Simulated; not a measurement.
# LaIn3, r2SCANh: a self-consistent calculation at fixed positions

Program: an electronic-structure code (development build), plane waves with its own PAW datasets. The cell is a known structure type with other elements put in, then strained and with its atoms displaced. It was generated, and needn't be a real material.

## Input

Lengths are in Å, energies in eV and positions fractional. Keys for the starting density, mixing and convergence are left out.

```yaml
crystal:
  lattice:
    - [4.611041, 0.032937, -0.127315]
    - [0.032937, 4.519968, 0.020926]
    - [-0.127315, 0.020926, 4.735384]
  atoms:
    - { symbol: La, position: [0.019269, 0.973691, 0.00506] }
    - { symbol: In, position: [0.99051, 0.501835, 0.525031] }
    - { symbol: In, position: [0.452454, 0.985239, 0.471578] }
    - { symbol: In, position: [0.525026, 0.487475, 0.991622] }
kpoints:
  mp_grid: { grid: [2, 2, 2], shift: [0, 0, 0] }
magnetization:
  spin_polarized: false
scf:
  occupations: { method: fermi_dirac }
hamiltonian:
  pseudopotentials: { kind: paw }
  xc: r2scanh
basis:
  ecutwfc: 500
```

## Result

The hybrid ran on the mesh above. Its free energy and density were then corrected to a 4×4×4 mesh, by adding the change that an r2SCAN run showed between the two meshes.

- Free energy: -23101.7007 eV per cell, -5775.4252 eV per atom (its zero depends on the PAW datasets)
- Valence electrons: 50
- k-points at the start of the run: 8
- Spin: not polarised

Electrons near each atom are the smooth valence density's integral over a sphere (radii in Å: La 1.40, In 1.40). The spheres may overlap, only waves up to 11 Å⁻¹ are summed, and the values aren't ionic charges.

| Atom | Electrons |
|---|---|
| La 1 | 8.34 |
| In 2 | 11.53 |
| In 3 | 11.54 |
| In 4 | 11.54 |

Long-wave Fourier components of the smooth valence density, as its integral over the cell times exp(-iG·r), in electrons:

| h k l | d, Å | Re | Im |
|---|---|---|---|
| 0 0 1 | 4.730 | -2.83 | 0.09 |
| 1 0 0 | 4.606 | -2.67 | -1.63 |
| 0 1 0 | 4.519 | -3.31 | 1.37 |
| 1 0 -1 | 3.393 | -3.31 | 0.51 |
| 0 1 1 | 3.284 | -3.41 | -4.03 |
| 0 1 -1 | 3.252 | -3.78 | 2.55 |
| 1 1 0 | 3.250 | -3.05 | -3.93 |
| 1 0 1 | 3.213 | -4.55 | 4.64 |
| 1 -1 0 | 3.202 | -3.88 | -5.32 |
| 1 1 -1 | 2.719 | 23.5 | 2.20 |
| 1 -1 -1 | 2.708 | 23.2 | -1.00 |
| 1 1 1 | 2.640 | 21.9 | 2.74 |
| 1 -1 1 | 2.598 | 21.8 | -0.19 |
| 0 0 2 | 2.365 | 19.4 | 0.73 |

This state isn't known to be the ground state.
